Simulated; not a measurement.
# SnS4Li2, PBE: a self-consistent calculation at fixed positions

Program: an electronic-structure code (development build), plane waves with its own PAW datasets. The cell is a crystal's, with a point defect. It was generated, and needn't be a real material.

## Input

Lengths are in Å, energies in eV and positions fractional. Keys for the starting density, mixing and convergence are left out.

```yaml
crystal:
  lattice:
    - [-3.255049, 3.291534, 3.8554]
    - [3.354138, -3.396007, 4.02649]
    - [3.251473, 3.39243, -3.943207]
  atoms:
    - { symbol: Sn, position: [0.481399, 0.4945, 0.000843] }
    - { symbol: S, position: [0.471752, 0.467433, 0.616179] }
    - { symbol: S, position: [0.527546, 0.150859, 0.017416] }
    - { symbol: S, position: [0.87352, 0.859405, 0.392446] }
    - { symbol: S, position: [0.135301, 0.542064, 0.014223] }
    - { symbol: Li, position: [0.770176, 0.268055, 0.502332] }
    - { symbol: Li, position: [0.246782, 0.745647, 0.508584] }
kpoints:
  mp_grid: { grid: [4, 4, 4], shift: [0.5, 0.0, 0.5] }
magnetization:
  spin_polarized: false
scf:
  occupations: { method: fermi_dirac }
  lower_state_search: "off"
hamiltonian:
  pseudopotentials: { kind: paw }
  xc: pbe
basis:
  ecutwfc: 420
```

## Result

- Free energy: -10043.7794 eV per cell, -1434.8256 eV per atom (its zero depends on the PAW datasets)
- Energy extrapolated to zero smearing: -10043.6408 eV per cell
- Valence electrons: 44
- k-points at the start of the run: 32
- Spin: not polarised

Electrons near each atom are the smooth valence density's integral over a sphere (radii in Å: Sn 1.40, S 1.32, Li 1.40). The spheres may overlap, only waves up to 11 Å⁻¹ are summed, and the values aren't ionic charges.

| Atom | Electrons |
|---|---|
| Sn 1 | 12.83 |
| S 2 | 5.29 |
| S 3 | 5.32 |
| S 4 | 5.24 |
| S 5 | 5.38 |
| Li 6 | 2.71 |
| Li 7 | 2.74 |

Long-wave Fourier components of the smooth valence density, as its integral over the cell times exp(-iG·r), in electrons:

| h k l | d, Å | Re | Im |
|---|---|---|---|
| 0 1 -1 | 5.163 | -13.9 | -0.32 |
| 0 1 0 | 5.125 | -14.7 | -0.29 |
| 1 0 0 | 5.031 | -13.3 | -1.51 |
| 1 0 -1 | 5.000 | -14.2 | -1.14 |
| 1 -1 0 | 4.699 | 8.15 | -0.21 |
| 0 0 1 | 4.696 | 8.31 | -0.59 |
| 1 1 -1 | 3.939 | -2.06 | 1.65 |
| 1 -1 1 | 3.341 | 2.96 | 0.99 |
| 1 -1 -1 | 3.302 | 3.43 | 0.11 |
| 0 2 -1 | 3.074 | 11.5 | -8.34 |
| 1 1 -2 | 3.019 | 10.3 | 8.92 |
| 1 1 0 | 3.017 | 11.7 | 9.32 |
| 2 0 -1 | 2.966 | 11.1 | -5.91 |
| 1 -2 1 | 2.822 | -6.57 | -4.95 |

This state isn't known to be the ground state.
